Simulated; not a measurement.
# SbAg, PBE: a self-consistent calculation at fixed positions

Program: an electronic-structure code (development build), plane waves with its own PAW datasets. The cell is a crystal's, with a point defect. It was generated, and needn't be a real material.

## Input

Lengths are in Å, energies in eV and positions fractional. Keys for the starting density, mixing and convergence are left out.

```yaml
crystal:
  lattice:
    - [-6.9e-05, 3.075365, 3.075621]
    - [3.074942, 0.000223, 3.075329]
    - [3.0756, 3.07573, -0.000434]
  atoms:
    - { symbol: Sb, position: [0.000696, 0.992513, 0.992599] }
    - { symbol: Ag, position: [0.240103, 0.260653, 0.232745] }
kpoints:
  mp_grid: { grid: [5, 5, 5], shift: [0.0, 0.0, 0.0] }
magnetization:
  spin_polarized: false
scf:
  occupations: { method: cold, width: 0.173 }
  lower_state_search: "off"
hamiltonian:
  pseudopotentials: { kind: paw }
  xc: pbe
basis:
  ecutwfc: 420
```

## Result

- Free energy: -14074.1868 eV per cell, -7037.0934 eV per atom (its zero depends on the PAW datasets)
- Energy extrapolated to zero smearing: -14074.1859 eV per cell
- Valence electrons: 34
- k-points at the start of the run: 63
- Spin: not polarised

Electrons near each atom are the smooth valence density's integral over a sphere (radii in Å: Sb 1.40, Ag 1.40). The spheres may overlap, only waves up to 11 Å⁻¹ are summed, and the values aren't ionic charges.

| Atom | Electrons |
|---|---|
| Sb 1 | 13.09 |
| Ag 2 | 18.20 |

Long-wave Fourier components of the smooth valence density, as its integral over the cell times exp(-iG·r), in electrons:

| h k l | d, Å | Re | Im |
|---|---|---|---|
| 0 0 1 | 3.552 | 11.5 | -13.5 |
| 1 0 0 | 3.551 | 10.9 | -14.0 |
| 1 1 1 | 3.551 | 8.50 | 14.8 |
| 0 1 0 | 3.551 | 9.02 | -13.5 |
| 1 1 0 | 3.076 | -3.80 | 0.45 |
| 1 0 1 | 3.075 | -3.62 | -1.80 |
| 0 1 1 | 3.075 | -3.82 | 0.31 |
| 1 0 -1 | 2.175 | 15.7 | -0.76 |
| 1 1 2 | 2.175 | 15.5 | 2.83 |
| 0 1 -1 | 2.175 | 15.6 | -1.62 |
| 2 1 1 | 2.175 | 15.6 | 2.08 |
| 1 2 1 | 2.174 | 15.7 | 1.22 |
| 1 -1 0 | 2.174 | 15.6 | 0.86 |
| 1 1 -1 | 1.855 | 4.47 | -7.41 |

This state isn't known to be the ground state.
